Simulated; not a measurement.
# Ag2EuSi2, PBE: a self-consistent calculation at fixed positions

Program: an electronic-structure code (development build), plane waves with its own PAW datasets. The cell is a slab in vacuum. It was generated, and needn't be a real material.

## Input

Lengths are in Å, energies in eV and positions fractional. Keys for the starting density, mixing and convergence are left out.

```yaml
crystal:
  lattice:
    - [4.118789, 0.0, 0.0]
    - [0.090161, 4.139372, 0.0]
    - [0.0, 0.0, 14.11]
  atoms:
    - { symbol: Ag, position: [0.082462, 0.613558, 0.23632] }
    - { symbol: Ag, position: [0.568826, 0.127833, 0.24233] }
    - { symbol: Eu, position: [0.047146, 0.071672, 0.05359] }
    - { symbol: Si, position: [0.533649, 0.59333, 0.141443] }
    - { symbol: Si, position: [0.055756, 0.120153, 0.348491] }
kpoints:
  mp_grid: { grid: [5, 4, 1], shift: [0.0, 0.0, 0.0] }
magnetization:
  spin_polarized: false
scf:
  occupations: { method: fermi_dirac }
  lower_state_search: "off"
hamiltonian:
  pseudopotentials: { kind: paw }
  xc: pbe
basis:
  ecutwfc: 420
```

## Result

- Free energy: -25210.4207 eV per cell, -5042.0841 eV per atom (its zero depends on the PAW datasets)
- Energy extrapolated to zero smearing: -25209.9271 eV per cell
- Valence electrons: 63
- k-points at the start of the run: 11
- Spin: not polarised

Electrons near each atom are the smooth valence density's integral over a sphere (radii in Å: Ag 1.40, Eu 1.40, Si 1.40). The spheres may overlap, only waves up to 11 Å⁻¹ are summed, and the values aren't ionic charges.

| Atom | Electrons |
|---|---|
| Ag 1 | 18.35 |
| Ag 2 | 18.32 |
| Eu 3 | 14.73 |
| Si 4 | 3.54 |
| Si 5 | 3.04 |

Long-wave Fourier components of the smooth valence density, as the integral over the cell of the density times exp(-iG·r), in electrons:

| h k l | d, Å | Re | Im |
|---|---|---|---|
| 0 0 1 | 14.110 | 18.1 | -48.6 |
| 0 0 2 | 7.055 | -24.6 | -14.3 |
| 0 0 3 | 4.703 | 0.60 | 18.0 |
| 0 1 0 | 4.139 | 9.58 | -6.40 |
| 1 0 0 | 4.118 | 10.6 | -4.90 |
| 0 1 1 | 3.972 | 4.78 | -5.60 |
| 0 1 -1 | 3.972 | 10.6 | -0.54 |
| 1 0 1 | 3.953 | 6.31 | -6.04 |
| 1 0 -1 | 3.953 | 11.3 | 0.19 |
| 0 1 2 | 3.570 | 7.77 | -5.56 |
| 0 1 -2 | 3.570 | 8.88 | 0.54 |
| 1 0 2 | 3.556 | 6.77 | -6.00 |
| 1 0 -2 | 3.556 | 10.4 | 3.27 |
| 0 0 4 | 3.527 | 26.5 | -3.85 |

This state isn't known to be the ground state. Spin polarisation was switched off, and a magnetic state may lie much lower.
